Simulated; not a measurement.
# Hf5Au, r2SCAN: a self-consistent calculation at fixed positions

Program: an electronic-structure code (development build), plane waves with its own PAW datasets. The cell is a known structure type with other elements put in, at an estimated volume. It was generated, and needn't be a real material.

## Input

Lengths are in Å, energies in eV and positions fractional. Keys for the starting density, mixing and convergence are left out.

```yaml
crystal:
  lattice:
    - [0.0, 3.815838, 3.815838]
    - [3.815838, 0.0, 3.815838]
    - [3.815838, 3.815838, 0.0]
  atoms:
    - { symbol: Hf, position: [0.625, 0.625, 0.625] }
    - { symbol: Hf, position: [0.125, 0.625, 0.625] }
    - { symbol: Hf, position: [0.625, 0.625, 0.125] }
    - { symbol: Hf, position: [0.625, 0.125, 0.625] }
    - { symbol: Au, position: [0.0, 0.0, 0.0] }
    - { symbol: Hf, position: [0.25, 0.25, 0.25] }
kpoints:
  mp_grid: { grid: [4, 4, 4], shift: [0.0, 0.0, 0.0] }
magnetization:
  spin_polarized: false
scf:
  occupations: { method: fermi_dirac }
  lower_state_search: "off"
hamiltonian:
  pseudopotentials: { kind: paw }
  xc: r2scan
basis:
  ecutwfc: 500
```

## Result

- Free energy: -91825.9367 eV per cell, -15304.3228 eV per atom (its zero depends on the PAW datasets)
- Energy extrapolated to zero smearing: -91825.8632 eV per cell
- Valence electrons: 149
- k-points at the start of the run: 8
- Spin: not polarised

Electrons near each atom are the smooth valence density's integral over a sphere (radii in Å: Hf 1.40, Au 1.40). The spheres may overlap, only waves up to 11 Å⁻¹ are summed, and the values aren't ionic charges.

| Atom | Electrons |
|---|---|
| Hf 1 | 24.60 |
| Hf 2 | 24.60 |
| Hf 3 | 24.60 |
| Hf 4 | 24.60 |
| Au 5 | 17.86 |
| Hf 6 | 23.96 |

Long-wave Fourier components of the smooth valence density, as its integral over the cell times exp(-iG·r), in electrons:

| h k l | d, Å | Re | Im |
|---|---|---|---|
| 0 0 1 | 4.406 | -15.0 | 8.86 |
| 0 1 0 | 4.406 | -15.0 | 8.86 |
| 1 0 0 | 4.406 | -15.0 | 8.86 |
| 1 1 1 | 4.406 | -15.0 | -8.86 |
| 0 1 1 | 3.816 | -5.89 | 0.00 |
| 1 0 1 | 3.816 | -5.89 | 0.00 |
| 1 1 0 | 3.816 | -5.89 | 0.00 |
| 0 1 -1 | 2.698 | 26.7 | 0.00 |
| 1 0 -1 | 2.698 | 26.7 | 0.00 |
| 1 1 2 | 2.698 | 26.7 | 0.00 |
| 1 2 1 | 2.698 | 26.7 | 0.00 |
| 1 -1 0 | 2.698 | 26.7 | 0.00 |
| 2 1 1 | 2.698 | 26.7 | 0.00 |
| 0 1 2 | 2.301 | 28.6 | 33.9 |

This state isn't known to be the ground state.
